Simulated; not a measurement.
# Fe2Pb, a composed functional: a self-consistent calculation at fixed positions

Program: an electronic-structure code (development build), plane waves with its own PAW datasets. The cell is a known structure type with other elements put in, at an estimated volume. It was generated, and needn't be a real material.

## Input

Lengths are in Å, energies in eV and positions fractional. Keys for the starting density, mixing and convergence are left out.

```yaml
crystal:
  lattice:
    - [3.29979515, 0.0, 0.0]
    - [-1.64989807, 2.85771305, 0.0]
    - [0.0, 0.0, 5.37855386]
  atoms:
    - { symbol: Fe, position: [0.33333, 0.66667, 0.261], spin: 4.0 }
    - { symbol: Fe, position: [0.66667, 0.33333, 0.796], spin: -4.0 }
    - { symbol: Pb, position: [0.0, 0.0, 0.028] }
kpoints:
  mp_grid: { grid: [4, 4, 2], shift: [0, 0, 0] }
magnetization:
  spin_polarized: true
scf:
  occupations: { method: fermi_dirac }
hamiltonian:
  pseudopotentials: { kind: paw }
  xc:
    exchange: hjs_pbesol
    correlation: pbesol
    exx: { coeff: 0.161, omega: 0.171 }
basis:
  ecutwfc: 420
```

## Result

The hybrid ran on the mesh above. Its free energy and density were then corrected to a 6×6×4 mesh, by adding the change that a PBEsol run showed between the two meshes.

- Free energy: -20681.6471 eV per cell, -6893.8824 eV per atom (its zero depends on the PAW datasets)
- Valence electrons: 46
- k-points at the start of the run: 8
- Spin: collinear
- Total spin moment of the cell: about 0.0 μB

Electrons near each atom are the smooth valence density's integral over a sphere (radii in Å: Fe 1.40, Pb 1.40). The spheres may overlap, only waves up to 11 Å⁻¹ are summed, and the values aren't ionic charges. The spin moments are the program's own, from other spheres that don't overlap.

| Atom | Electrons | Spin moment, μB |
|---|---|---|
| Fe 1 | 16.02 | 2.54 |
| Fe 2 | 16.03 | -2.54 |
| Pb 3 | 13.23 | 0.00 |

Long-wave Fourier components of the smooth valence density, as its integral over the cell times exp(-iG·r), in electrons:

| h k l | d, Å | Re | Im |
|---|---|---|---|
| 0 0 1 | 5.379 | 14.1 | -2.52 |
| 1 0 0 | 2.858 | -3.94 | 0.00 |
| 1 -1 0 | 2.858 | -3.94 | 0.00 |
| 0 1 0 | 2.858 | -3.94 | 0.00 |
| 0 0 2 | 2.689 | -13.4 | 5.04 |
| 0 1 1 | 2.524 | 22.1 | -3.98 |
| 0 1 -1 | 2.524 | -12.5 | -2.28 |
| 1 0 1 | 2.524 | -12.5 | 2.28 |
| 1 0 -1 | 2.524 | 22.1 | 3.98 |
| 1 -1 1 | 2.524 | 22.1 | -3.98 |
| 1 -1 -1 | 2.524 | -12.5 | -2.28 |
| 1 -1 2 | 1.958 | 14.5 | -5.40 |
| 1 -1 -2 | 1.958 | 8.33 | 3.09 |
| 0 1 2 | 1.958 | 14.5 | -5.40 |

This state isn't known to be the ground state.
